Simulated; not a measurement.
# S2Zn2Sb8H2, r2SCAN: a self-consistent calculation at fixed positions

Program: an electronic-structure code (development build), plane waves with its own PAW datasets. The cell is a known structure type with other elements put in, at an estimated volume. It was generated, and needn't be a real material.

## Input

Lengths are in Å, energies in eV and positions fractional. Keys for the starting density, mixing and convergence are left out.

```yaml
crystal:
  lattice:
    - [5.564274, 0.0, 0.0]
    - [2.782137, -6.686123, 0.0]
    - [0.002499, 0.0, -7.532299]
  atoms:
    - { symbol: S, position: [0.77094, 0.38992, 0.6449] }
    - { symbol: S, position: [0.16086, 0.61008, 0.1449] }
    - { symbol: Zn, position: [0.4641, 0.0024, 0.8962] }
    - { symbol: Zn, position: [0.4665, 0.9976, 0.3962] }
    - { symbol: Sb, position: [0.7014, 0.1132, 0.6455] }
    - { symbol: Sb, position: [0.8146, 0.8868, 0.1455] }
    - { symbol: Sb, position: [0.0416, 0.3128, 0.4301] }
    - { symbol: Sb, position: [0.3544, 0.6872, 0.9301] }
    - { symbol: Sb, position: [0.5753, 0.3174, 0.4285] }
    - { symbol: Sb, position: [0.8927, 0.6826, 0.9285] }
    - { symbol: Sb, position: [0.2081, 0.1758, 0.1468] }
    - { symbol: Sb, position: [0.3839, 0.8242, 0.6468] }
    - { symbol: H, position: [0.035, 0.33, 0.14] }
    - { symbol: H, position: [0.365, 0.67, 0.64] }
kpoints:
  mp_grid: { grid: [4, 3, 3], shift: [0.5, 0.5, 0.5] }
magnetization:
  spin_polarized: false
scf:
  occupations: { method: fermi_dirac }
  lower_state_search: "off"
hamiltonian:
  pseudopotentials: { kind: paw }
  xc: r2scan
basis:
  ecutwfc: 500
```

## Result

- Free energy: -60446.1370 eV per cell, -4317.5812 eV per atom (its zero depends on the PAW datasets)
- Energy extrapolated to zero smearing: -60446.0472 eV per cell
- Valence electrons: 158
- k-points at the start of the run: 18
- Spin: not polarised

Electrons near each atom are the smooth valence density's integral over a sphere (radii in Å: S 1.32, Zn 1.40, Sb 1.40, H 0.66). The spheres may overlap, only waves up to 11 Å⁻¹ are summed, and the values aren't ionic charges.

| Atom | Electrons |
|---|---|
| S 1 | 6.20 |
| S 2 | 6.20 |
| Zn 3 | 11.89 |
| Zn 4 | 11.89 |
| Sb 5 | 13.98 |
| Sb 6 | 13.98 |
| Sb 7 | 13.86 |
| Sb 8 | 13.86 |
| Sb 9 | 14.08 |
| Sb 10 | 14.08 |
| Sb 11 | 14.16 |
| Sb 12 | 14.16 |
| H 13 | 1.22 |
| H 14 | 1.22 |

Long-wave Fourier components of the smooth valence density, as its integral over the cell times exp(-iG·r), in electrons:

| h k l | d, Å | Re | Im |
|---|---|---|---|
| 0 1 0 | 6.686 | 24.2 | 0.00 |
| 1 0 0 | 5.137 | -18.8 | -1.48 |
| 1 1 0 | 5.137 | -18.8 | -1.48 |
| 0 1 1 | 5.000 | -20.2 | 38.7 |
| 0 1 -1 | 5.000 | 20.2 | 38.7 |
| 1 0 1 | 4.245 | 7.64 | -27.0 |
| 1 1 1 | 4.245 | -7.64 | 27.0 |
| 1 0 -1 | 4.244 | 20.7 | 6.56 |
| 1 1 -1 | 4.244 | -20.7 | -6.56 |
| 0 0 2 | 3.766 | 18.2 | 1.92 |
| 1 2 0 | 3.479 | -26.8 | 6.33 |
| 1 -1 0 | 3.479 | -26.8 | 6.33 |
| 0 2 0 | 3.343 | -16.8 | 0.00 |
| 0 1 2 | 3.281 | -9.64 | -12.1 |

This state isn't known to be the ground state.
